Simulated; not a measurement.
# O6Cr2, PBE with spin-orbit coupling: a self-consistent calculation at fixed positions

Program: an electronic-structure code (development build), plane waves with its own PAW datasets. The cell is strained, with displaced atoms. It was generated, and needn't be a real material.

## Input

Lengths are in Å, energies in eV and positions fractional. Keys for the starting density, mixing and convergence are left out.

```yaml
crystal:
  lattice:
    - [2.42153764, 4.40267467, 0.04327609]
    - [2.30560359, -4.33779117, -0.10384158]
    - [0.07263053, -0.09873749, -5.65290304]
  atoms:
    - { symbol: O, position: [0.12603799, 0.43380399, 0.74331733] }
    - { symbol: O, position: [0.4578183, 0.13958697, 0.2746628] }
    - { symbol: Cr, position: [0.91749539, 0.11439785, 0.76913627], spin: 3, spin_axis: [0.01285, -0.01746, -0.99977] }
    - { symbol: Cr, position: [0.10841626, 0.90085138, 0.24274672], spin: 3, spin_axis: [0.01285, -0.01746, -0.99977] }
    - { symbol: O, position: [0.87523293, 0.90675594, 0.01338652] }
    - { symbol: O, position: [0.90474287, 0.87662468, 0.49510299] }
    - { symbol: O, position: [0.65435155, 0.18714627, 0.73977621] }
    - { symbol: O, position: [0.180863, 0.65462192, 0.2605989] }
kpoints:
  mp_grid: { grid: [4, 5, 3], shift: [0.0, 0.5, 0.0] }
magnetization:
  noncollinear: true
  spin_orbit: true
scf:
  occupations: { method: fermi_dirac }
hamiltonian:
  pseudopotentials: { kind: paw_fr }
  xc: pbe
basis:
  ecutwfc: 420
```

## Result

- Free energy: -10152.3446 eV per cell, -1269.0431 eV per atom (its zero depends on the PAW datasets)
- Energy extrapolated to zero smearing: -10152.3445 eV per cell
- Valence electrons: 64
- k-points at the start of the run: 60
- Spin: spinor wavefunctions, with every site's spin moment under 0.01 μB

Electrons near each atom are the smooth valence density's integral over a sphere (radii in Å: O 0.95, Cr 1.40). The spheres may overlap, only waves up to 11 Å⁻¹ are summed, and the values aren't ionic charges.

| Atom | Electrons |
|---|---|
| O 1 | 6.35 |
| O 2 | 5.83 |
| Cr 3 | 18.19 |
| Cr 4 | 17.88 |
| O 5 | 5.88 |
| O 6 | 5.66 |
| O 7 | 5.73 |
| O 8 | 5.97 |

Long-wave Fourier components of the smooth valence density, as its integral over the cell times exp(-iG·r), in electrons:

| h k l | d, Å | Re | Im |
|---|---|---|---|
| 0 0 1 | 5.649 | 0.07 | -0.71 |
| 1 -1 0 | 4.367 | 2.57 | -0.24 |
| 1 0 0 | 4.205 | 23.6 | -0.18 |
| 0 1 0 | 4.108 | 22.5 | -0.84 |
| 1 -1 -1 | 3.515 | 27.5 | 2.71 |
| 1 -1 1 | 3.398 | -24.2 | 3.34 |
| 0 1 1 | 3.386 | 20.6 | -4.44 |
| 1 0 1 | 3.384 | -15.4 | 4.96 |
| 1 0 -1 | 3.362 | 18.1 | -2.24 |
| 0 1 -1 | 3.262 | -17.1 | 3.23 |
| 0 0 2 | 2.825 | -25.6 | 1.86 |
| 2 -1 0 | 2.510 | 4.81 | 13.7 |
| 1 -2 0 | 2.449 | 3.13 | -12.6 |
| 1 -1 -2 | 2.410 | 14.1 | 0.59 |

This state isn't known to be the ground state.
